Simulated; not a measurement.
# H2BaN2, r2SCAN: a self-consistent calculation at fixed positions

Program: an electronic-structure code (development build), plane waves with its own PAW datasets. The cell is a known structure type with other elements put in, then strained and with its atoms displaced. It was generated, and needn't be a real material.

## Input

Lengths are in Å, energies in eV and positions fractional. Keys for the starting density, mixing and convergence are left out.

```yaml
crystal:
  lattice:
    - [2.114135, 3.66219, 0.049161]
    - [-2.145523, 3.680312, 0.094147]
    - [-0.048666, 0.089508, 4.501632]
  atoms:
    - { symbol: H, position: [0.293742, 0.357487, 0.116092] }
    - { symbol: H, position: [0.682985, 0.670395, 0.901442] }
    - { symbol: Ba, position: [0.994843, 0.002285, 0.949388] }
    - { symbol: "N", position: [0.338625, 0.376362, 0.433823] }
    - { symbol: "N", position: [0.711443, 0.637748, 0.527224] }
kpoints:
  mp_grid: { grid: [5, 5, 4], shift: [0.0, 0.0, 0.5] }
magnetization:
  spin_polarized: false
scf:
  occupations: { method: fermi_dirac, width: 0.0203 }
  lower_state_search: "off"
hamiltonian:
  pseudopotentials: { kind: paw }
  xc: r2scan
basis:
  ecutwfc: 500
```

## Result

- Free energy: -6760.1649 eV per cell, -1352.0330 eV per atom (its zero depends on the PAW datasets)
- Energy extrapolated to zero smearing: -6760.1636 eV per cell
- Valence electrons: 22
- k-points at the start of the run: 50
- Spin: not polarised

Electrons near each atom are the smooth valence density's integral over a sphere (radii in Å: H 0.66, Ba 1.40, N 1.02). The spheres may overlap, only waves up to 11 Å⁻¹ are summed, and the values aren't ionic charges.

| Atom | Electrons |
|---|---|
| H 1 | 0.61 |
| H 2 | 0.60 |
| Ba 3 | 7.36 |
| N 4 | 4.31 |
| N 5 | 4.26 |

Long-wave Fourier components of the smooth valence density, as its integral over the cell times exp(-iG·r), in electrons:

| h k l | d, Å | Re | Im |
|---|---|---|---|
| 0 0 1 | 4.498 | -1.28 | 0.77 |
| 0 1 0 | 3.696 | -1.28 | 0.31 |
| 1 0 0 | 3.671 | 1.21 | 0.67 |
| 1 1 0 | 3.669 | 0.70 | 0.65 |
| 0 1 1 | 2.911 | 4.72 | 1.42 |
| 1 1 1 | 2.900 | 7.30 | 0.62 |
| 1 0 1 | 2.846 | 2.51 | 1.10 |
| 1 0 -1 | 2.842 | 7.28 | -1.90 |
| 0 1 -1 | 2.804 | 8.08 | -1.75 |
| 1 1 -1 | 2.790 | 2.38 | -1.21 |
| 0 0 2 | 2.249 | 5.41 | 1.90 |
| 1 -1 0 | 2.129 | 5.97 | -0.25 |
| 1 2 0 | 2.128 | 5.86 | -1.02 |
| 2 1 0 | 2.114 | 6.13 | -1.41 |

This state isn't known to be the ground state.
